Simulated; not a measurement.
# K2Al2Si2O8, a composed functional: a self-consistent calculation at fixed positions

Program: an electronic-structure code (development build), plane waves with its own PAW datasets. The cell is a slab in vacuum. It was generated, and needn't be a real material.

## Input

Lengths are in Å, energies in eV and positions fractional. Keys for the starting density, mixing and convergence are left out.

```yaml
crystal:
  lattice:
    - [8.807111, 0.0, 0.0]
    - [0.052855, -5.253767, 0.0]
    - [0.0, 0.0, 20.14897217]
  atoms:
    - { symbol: K, position: [0.244685, 0.576977, 0.57479621] }
    - { symbol: K, position: [0.749492, 0.581797, 0.57560195] }
    - { symbol: Al, position: [0.04445, 0.586353, 0.42185775] }
    - { symbol: Al, position: [0.547004, 0.085805, 0.50032903] }
    - { symbol: Si, position: [0.427685, 0.580793, 0.42224505] }
    - { symbol: Si, position: [0.933404, 0.077442, 0.50063743] }
    - { symbol: O, position: [0.489276, 0.884073, 0.43485895] }
    - { symbol: O, position: [0.990795, 0.277224, 0.43746006] }
    - { symbol: O, position: [0.493498, 0.975068, 0.57814225] }
    - { symbol: O, position: [0.992025, 0.793108, 0.48710413] }
    - { symbol: O, position: [0.492219, 0.404067, 0.48459713] }
    - { symbol: O, position: [0.992284, 0.194981, 0.57340553] }
    - { symbol: O, position: [0.250808, 0.582368, 0.4247716] }
    - { symbol: O, position: [0.755151, 0.078125, 0.49863646] }
kpoints:
  mp_grid: { grid: [2, 4, 1], shift: [0.0, 0.5, 0.0] }
magnetization:
  spin_polarized: false
scf:
  occupations: { method: gaussian, width: 0.1526 }
  lower_state_search: "off"
hamiltonian:
  pseudopotentials: { kind: paw }
  xc: { exchange: b88, correlation: none }
efield:
  axis: 3
  dipole_correction: true
  amplitude: -0.085
basis:
  ecutwfc: 420
```

## Result

- Free energy: -9843.8085 eV per cell, -703.1292 eV per atom (its zero depends on the PAW datasets)
- Energy extrapolated to zero smearing: -9843.7760 eV per cell
- Valence electrons: 80
- k-points at the start of the run: 4
- Spin: not polarised

Electrons near each atom are the smooth valence density's integral over a sphere (radii in Å: K 1.40, Al 1.40, Si 1.40, O 0.95). The spheres may overlap, only waves up to 11 Å⁻¹ are summed, and the values aren't ionic charges.

| Atom | Electrons |
|---|---|
| K 1 | 7.78 |
| K 2 | 7.79 |
| Al 3 | 3.42 |
| Al 4 | 4.15 |
| Si 5 | 5.83 |
| Si 6 | 7.02 |
| O 7 | 5.78 |
| O 8 | 5.81 |
| O 9 | 5.56 |
| O 10 | 5.89 |
| O 11 | 5.83 |
| O 12 | 5.65 |
| O 13 | 5.88 |
| O 14 | 5.91 |

Long-wave Fourier components of the smooth valence density, as the integral over the cell of the density times exp(-iG·r), in electrons:

| h k l | d, Å | Re | Im |
|---|---|---|---|
| 0 0 1 | 20.149 | -73.3 | 1.98 |
| 0 0 2 | 10.075 | 55.4 | -3.01 |
| 1 0 0 | 8.807 | 0.33 | 0.01 |
| 1 0 1 | 8.069 | -4.18 | -0.31 |
| 1 0 -1 | 8.069 | 3.04 | -1.42 |
| 0 0 3 | 6.716 | -31.5 | 2.43 |
| 1 0 2 | 6.630 | 7.32 | 2.14 |
| 1 0 -2 | 6.630 | -4.98 | 4.11 |
| 1 0 3 | 5.340 | -8.79 | -4.80 |
| 1 0 -3 | 5.340 | 5.18 | -7.21 |
| 0 1 0 | 5.254 | -4.09 | 2.52 |
| 0 1 1 | 5.084 | 3.50 | -1.23 |
| 0 1 -1 | 5.084 | 2.57 | -2.55 |
| 0 0 4 | 5.037 | 8.10 | -0.06 |

This state isn't known to be the ground state.
